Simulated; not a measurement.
# Pa, PBE: a self-consistent calculation at fixed positions

Program: an electronic-structure code (development build), plane waves with its own PAW datasets. The cell matches entry 2310022 of the Crystallography Open Database, at 0.999 times its volume per atom.

## Input

Lengths are in Å, energies in eV and positions fractional. Keys for the starting density, mixing and convergence are left out.

```yaml
crystal:
  lattice:
    - [-1.962086, 1.962086, 1.618659]
    - [1.962086, -1.962086, 1.618659]
    - [1.962086, 1.962086, -1.618659]
  atoms:
    - { symbol: Pa, position: [0.0, 0.0, 0.0] }
kpoints:
  mp_grid: { grid: [7, 7, 6], shift: [0.5, 0.5, 0.0] }
magnetization:
  spin_polarized: false
scf:
  occupations: { method: fermi_dirac }
  lower_state_search: "off"
hamiltonian:
  pseudopotentials: { kind: paw }
  xc: pbe
basis:
  ecutwfc: 420
```

## Result

- Free energy: -13647.8381 eV per cell, -13647.8381 eV per atom (its zero depends on the PAW datasets)
- Energy extrapolated to zero smearing: -13647.7975 eV per cell
- Valence electrons: 13
- k-points at the start of the run: 88
- Spin: not polarised

Electrons near each atom are the smooth valence density's integral over a sphere (radii in Å: Pa 1.40). The spheres may overlap, only waves up to 11 Å⁻¹ are summed, and the values aren't ionic charges.

| Atom | Electrons |
|---|---|
| Pa 1 | 10.01 |

Long-wave Fourier components of the smooth valence density, as its integral over the cell times exp(-iG·r), in electrons:

| h k l | d, Å | Re | Im |
|---|---|---|---|
| 0 0 1 | 2.775 | 3.99 | 0.00 |
| 1 -1 0 | 2.775 | 3.99 | 0.00 |
| 1 0 0 | 2.497 | 3.10 | 0.00 |
| 0 1 0 | 2.497 | 3.10 | 0.00 |
| 0 1 -1 | 2.497 | 3.10 | 0.00 |
| 1 0 -1 | 2.497 | 3.10 | 0.00 |
| 1 -1 1 | 1.962 | 1.47 | 0.00 |
| 1 -1 -1 | 1.962 | 1.47 | 0.00 |
| 1 1 -1 | 1.619 | 0.56 | 0.00 |
| 0 1 1 | 1.543 | 0.35 | 0.00 |
| 0 1 -2 | 1.543 | 0.35 | 0.00 |
| 1 0 1 | 1.543 | 0.35 | 0.00 |
| 1 0 -2 | 1.543 | 0.35 | 0.00 |
| 1 -2 1 | 1.543 | 0.35 | 0.00 |

This state isn't known to be the ground state.
